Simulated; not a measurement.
# YSbO6Ba2, PBE: a self-consistent calculation at fixed positions

Program: an electronic-structure code (development build), plane waves with its own PAW datasets. The cell is a crystal's, with a point defect. It was generated, and needn't be a real material.

## Input

Lengths are in Å, energies in eV and positions fractional. Keys for the starting density, mixing and convergence are left out.

```yaml
crystal:
  lattice:
    - [-0.001979, 4.222572, 4.219055]
    - [4.21907, -0.000142, 4.217217]
    - [4.219713, 4.221378, -0.000785]
  atoms:
    - { symbol: "Y", position: [0.44773, 0.528016, 0.489547] }
    - { symbol: Sb, position: [0.031294, 0.964685, 0.993887] }
    - { symbol: O, position: [0.773533, 0.254261, 0.232831] }
    - { symbol: O, position: [0.235252, 0.702779, 0.25141] }
    - { symbol: O, position: [0.188471, 0.758927, 0.801322] }
    - { symbol: O, position: [0.777577, 0.245285, 0.77405] }
    - { symbol: O, position: [0.178937, 0.240203, 0.820779] }
    - { symbol: O, position: [0.764977, 0.722178, 0.241442] }
    - { symbol: Ba, position: [0.272156, 0.257387, 0.233269] }
    - { symbol: Ba, position: [0.745189, 0.79091, 0.722874] }
kpoints:
  mp_grid: { grid: [4, 4, 4], shift: [0.0, 0.0, 0.0] }
magnetization:
  spin_polarized: false
scf:
  occupations: { method: fermi_dirac }
  lower_state_search: "off"
hamiltonian:
  pseudopotentials: { kind: paw }
  xc: pbe
basis:
  ecutwfc: 420
```

## Result

- Free energy: -25644.4680 eV per cell, -2564.4468 eV per atom (its zero depends on the PAW datasets)
- Energy extrapolated to zero smearing: -25644.4680 eV per cell
- Valence electrons: 82
- k-points at the start of the run: 36
- Spin: not polarised

Electrons near each atom are the smooth valence density's integral over a sphere (radii in Å: Y 1.40, Sb 1.40, O 0.95, Ba 1.40). The spheres may overlap, only waves up to 11 Å⁻¹ are summed, and the values aren't ionic charges.

| Atom | Electrons |
|---|---|
| Y 1 | 9.32 |
| Sb 2 | 14.59 |
| O 3 | 5.62 |
| O 4 | 5.85 |
| O 5 | 5.94 |
| O 6 | 5.66 |
| O 7 | 5.78 |
| O 8 | 5.66 |
| Ba 9 | 7.39 |
| Ba 10 | 7.37 |

Long-wave Fourier components of the smooth valence density, as the integral over the cell of the density times exp(-iG·r), in electrons:

| h k l | d, Å | Re | Im |
|---|---|---|---|
| 1 0 0 | 4.875 | 10.2 | -3.66 |
| 0 0 1 | 4.873 | 9.16 | -1.02 |
| 0 1 0 | 4.872 | 2.96 | 3.19 |
| 1 1 1 | 4.872 | 6.91 | -0.76 |
| 1 0 1 | 4.222 | 17.3 | 1.31 |
| 0 1 1 | 4.220 | 16.8 | 3.78 |
| 1 1 0 | 4.218 | 17.6 | 2.67 |
| 1 -1 0 | 2.985 | 10.2 | 0.63 |
| 2 1 1 | 2.985 | 11.8 | -0.85 |
| 1 0 -1 | 2.985 | 14.0 | -6.31 |
| 1 1 2 | 2.984 | 11.9 | 3.54 |
| 0 1 -1 | 2.984 | 11.7 | -5.95 |
| 1 2 1 | 2.983 | 10.2 | 1.55 |
| 2 0 1 | 2.546 | 7.01 | -4.48 |

This state isn't known to be the ground state.
